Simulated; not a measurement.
# SrFeO2, a composed functional: a self-consistent calculation at fixed positions

Program: an electronic-structure code (development build), plane waves with its own PAW datasets. The cell matches entry 4124111 of the Crystallography Open Database, at 1.040 times its volume per atom.

## Input

Lengths are in Å, energies in eV and positions fractional. Keys for the starting density, mixing and convergence are left out.

```yaml
crystal:
  lattice:
    - [4.04349325, 0.0, 0.0]
    - [0.0, 4.04349325, 0.0]
    - [0.0, 0.0, 3.52045211]
  atoms:
    - { symbol: Sr, position: [0.5, 0.5, 0.5] }
    - { symbol: Fe, position: [0.0, 0.0, 0.0] }
    - { symbol: O, position: [0.5, 0.0, 0.0] }
    - { symbol: O, position: [0.0, 0.5, 0.0] }
kpoints:
  mp_grid: { grid: [5, 5, 5], shift: [0.5, 0.5, 0.5] }
magnetization:
  spin_polarized: false
scf:
  occupations: { method: fermi_dirac }
  lower_state_search: "off"
hamiltonian:
  pseudopotentials: { kind: paw }
  xc: { exchange: { b88: 0.11, slater: 0.89 }, correlation: lyp }
basis:
  ecutwfc: 420
```

## Result

- Free energy: -8923.7089 eV per cell, -2230.9272 eV per atom (its zero depends on the PAW datasets)
- Energy extrapolated to zero smearing: -8923.5945 eV per cell
- Valence electrons: 38
- k-points at the start of the run: 18
- Spin: not polarised

Electrons near each atom are the smooth valence density's integral over a sphere (radii in Å: Sr 1.40, Fe 1.40, O 0.95). The spheres may overlap, only waves up to 11 Å⁻¹ are summed, and the values aren't ionic charges.

| Atom | Electrons |
|---|---|
| Sr 1 | 8.08 |
| Fe 2 | 15.74 |
| O 3 | 5.56 |
| O 4 | 5.56 |

Long-wave Fourier components of the smooth valence density, as its integral over the cell times exp(-iG·r), in electrons:

| h k l | d, Å | Re | Im |
|---|---|---|---|
| 0 1 0 | 4.043 | 6.77 | 0.00 |
| 1 0 0 | 4.043 | 6.77 | 0.00 |
| 0 0 1 | 3.521 | 16.4 | 0.00 |
| 1 1 0 | 2.859 | 6.83 | 0.00 |
| 1 -1 0 | 2.859 | 6.83 | 0.00 |
| 0 1 1 | 2.655 | 14.4 | 0.00 |
| 0 1 -1 | 2.655 | 14.4 | 0.00 |
| 1 0 1 | 2.655 | 14.4 | 0.00 |
| 1 0 -1 | 2.655 | 14.4 | 0.00 |
| 1 1 1 | 2.219 | -0.48 | 0.00 |
| 1 1 -1 | 2.219 | -0.48 | 0.00 |
| 1 -1 1 | 2.219 | -0.48 | 0.00 |
| 1 -1 -1 | 2.219 | -0.48 | 0.00 |
| 0 2 0 | 2.022 | 16.9 | 0.00 |

This state isn't known to be the ground state.
